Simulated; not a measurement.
# Pr2SSb4, a composed functional: a self-consistent calculation at fixed positions

Program: an electronic-structure code (development build), plane waves with its own PAW datasets. The cell is a crystal's, with a point defect. It was generated, and needn't be a real material.

## Input

Lengths are in Å, energies in eV and positions fractional. Keys for the starting density, mixing and convergence are left out.

```yaml
crystal:
  lattice:
    - [4.051886, 0.086371, -0.020907]
    - [1.772281, -12.407331, -0.075453]
    - [0.020956, -0.022184, -4.272013]
  atoms:
    - { symbol: Pr, position: [0.169482, 0.645935, 0.759625] }
    - { symbol: Pr, position: [0.765222, 0.330652, 0.250975] }
    - { symbol: S, position: [0.688341, 0.591327, 0.276574] }
    - { symbol: Sb, position: [0.938332, 0.145854, 0.79109] }
    - { symbol: Sb, position: [0.143846, 0.874276, 0.263408] }
    - { symbol: Sb, position: [0.553876, 0.892333, 0.767297] }
    - { symbol: Sb, position: [0.437763, 0.133572, 0.314297] }
kpoints:
  mp_grid: { grid: [5, 2, 4], shift: [0.5, 0.5, 0.0] }
magnetization:
  spin_polarized: false
scf:
  occupations: { method: fermi_dirac, width: 0.124 }
  lower_state_search: "off"
hamiltonian:
  pseudopotentials: { kind: paw }
  xc:
    exchange: { pbe: { weight: 1.0, kappa: 0.524, mu: 0.1093 } }
    correlation: { pbe: { weight: 1.0, beta: 0.0427 } }
basis:
  ecutwfc: 420
```

## Result

- Free energy: -40110.3826 eV per cell, -5730.0547 eV per atom (its zero depends on the PAW datasets)
- Energy extrapolated to zero smearing: -40109.6305 eV per cell
- Valence electrons: 92
- k-points at the start of the run: 20
- Spin: not polarised

Electrons near each atom are the smooth valence density's integral over a sphere (radii in Å: Pr 1.40, S 1.32, Sb 1.40). The spheres may overlap, only waves up to 11 Å⁻¹ are summed, and the values aren't ionic charges.

| Atom | Electrons |
|---|---|
| Pr 1 | 10.31 |
| Pr 2 | 10.43 |
| S 3 | 5.22 |
| Sb 4 | 13.18 |
| Sb 5 | 13.16 |
| Sb 6 | 13.13 |
| Sb 7 | 13.19 |

Long-wave Fourier components of the smooth valence density, as its integral over the cell times exp(-iG·r), in electrons:

| h k l | d, Å | Re | Im |
|---|---|---|---|
| 0 1 0 | 12.442 | 21.7 | -0.76 |
| 0 2 0 | 6.221 | -8.30 | -5.62 |
| 0 0 1 | 4.272 | -1.53 | -3.65 |
| 0 3 0 | 4.147 | -15.9 | 14.5 |
| 0 1 1 | 4.054 | -9.71 | 3.95 |
| 0 1 -1 | 4.027 | 8.47 | -1.68 |
| 1 0 0 | 4.023 | -0.44 | -0.38 |
| 1 1 0 | 3.970 | 8.86 | -6.69 |
| 1 -1 0 | 3.700 | -18.2 | -5.09 |
| 1 2 0 | 3.580 | -9.55 | -4.83 |
| 0 2 1 | 3.539 | 9.46 | 2.95 |
| 0 2 -1 | 3.504 | -10.0 | 0.53 |
| 1 -2 0 | 3.207 | -1.15 | 3.39 |
| 0 4 0 | 3.110 | -43.2 | 5.66 |

This state isn't known to be the ground state.
